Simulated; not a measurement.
# Fe2Sb4, PBE: a self-consistent calculation at fixed positions

Program: an electronic-structure code (development build), plane waves with its own PAW datasets. The cell is disordered. It was generated, and needn't be a real material.

## Input

Lengths are in Å, energies in eV and positions fractional. Keys for the starting density, mixing and convergence are left out.

```yaml
crystal:
  lattice:
    - [4.749241, 0.510601, 0.820801]
    - [-0.550955, 4.865025, 0.114376]
    - [-0.205028, -0.787353, 5.179391]
  atoms:
    - { symbol: Fe, position: [0.181227, 0.917749, 0.729541] }
    - { symbol: Fe, position: [0.004356, 0.408983, 0.615822] }
    - { symbol: Sb, position: [0.736238, 0.989541, 0.388262] }
    - { symbol: Sb, position: [0.638729, 0.142141, 0.920786] }
    - { symbol: Sb, position: [0.077664, 0.575138, 0.121585] }
    - { symbol: Sb, position: [0.517726, 0.497855, 0.409254] }
kpoints:
  mp_grid: { grid: [4, 4, 4], shift: [0.0, 0.0, 0.0] }
magnetization:
  spin_polarized: false
scf:
  occupations: { method: fermi_dirac }
  lower_state_search: "off"
hamiltonian:
  pseudopotentials: { kind: paw }
  xc: pbe
basis:
  ecutwfc: 420
```

## Result

- Free energy: -34893.3490 eV per cell, -5815.5582 eV per atom (its zero depends on the PAW datasets)
- Energy extrapolated to zero smearing: -34893.1935 eV per cell
- Valence electrons: 92
- k-points at the start of the run: 36
- Spin: not polarised

Electrons near each atom are the smooth valence density's integral over a sphere (radii in Å: Fe 1.40, Sb 1.40). The spheres may overlap, only waves up to 11 Å⁻¹ are summed, and the values aren't ionic charges.

| Atom | Electrons |
|---|---|
| Fe 1 | 15.42 |
| Fe 2 | 15.70 |
| Sb 3 | 13.42 |
| Sb 4 | 13.24 |
| Sb 5 | 13.18 |
| Sb 6 | 13.38 |

Long-wave Fourier components of the smooth valence density, as its integral over the cell times exp(-iG·r), in electrons:

| h k l | d, Å | Re | Im |
|---|---|---|---|
| 0 0 1 | 5.170 | -12.4 | 6.44 |
| 0 1 0 | 4.861 | -2.78 | -3.90 |
| 1 0 0 | 4.815 | 9.79 | 3.59 |
| 0 1 -1 | 3.780 | 0.67 | -12.0 |
| 1 0 1 | 3.743 | 11.7 | 6.76 |
| 1 1 0 | 3.442 | 4.00 | 12.8 |
| 1 -1 0 | 3.400 | -21.1 | 3.16 |
| 0 1 1 | 3.343 | 11.6 | 11.8 |
| 1 0 -1 | 3.339 | -11.6 | -13.3 |
| 1 -1 1 | 3.085 | -2.04 | -19.6 |
| 1 1 -1 | 2.872 | -18.4 | 8.76 |
| 1 1 1 | 2.858 | 13.8 | 14.8 |
| 1 -1 -1 | 2.646 | -23.8 | 0.76 |
| 0 0 2 | 2.585 | 0.17 | 0.53 |

This state isn't known to be the ground state.
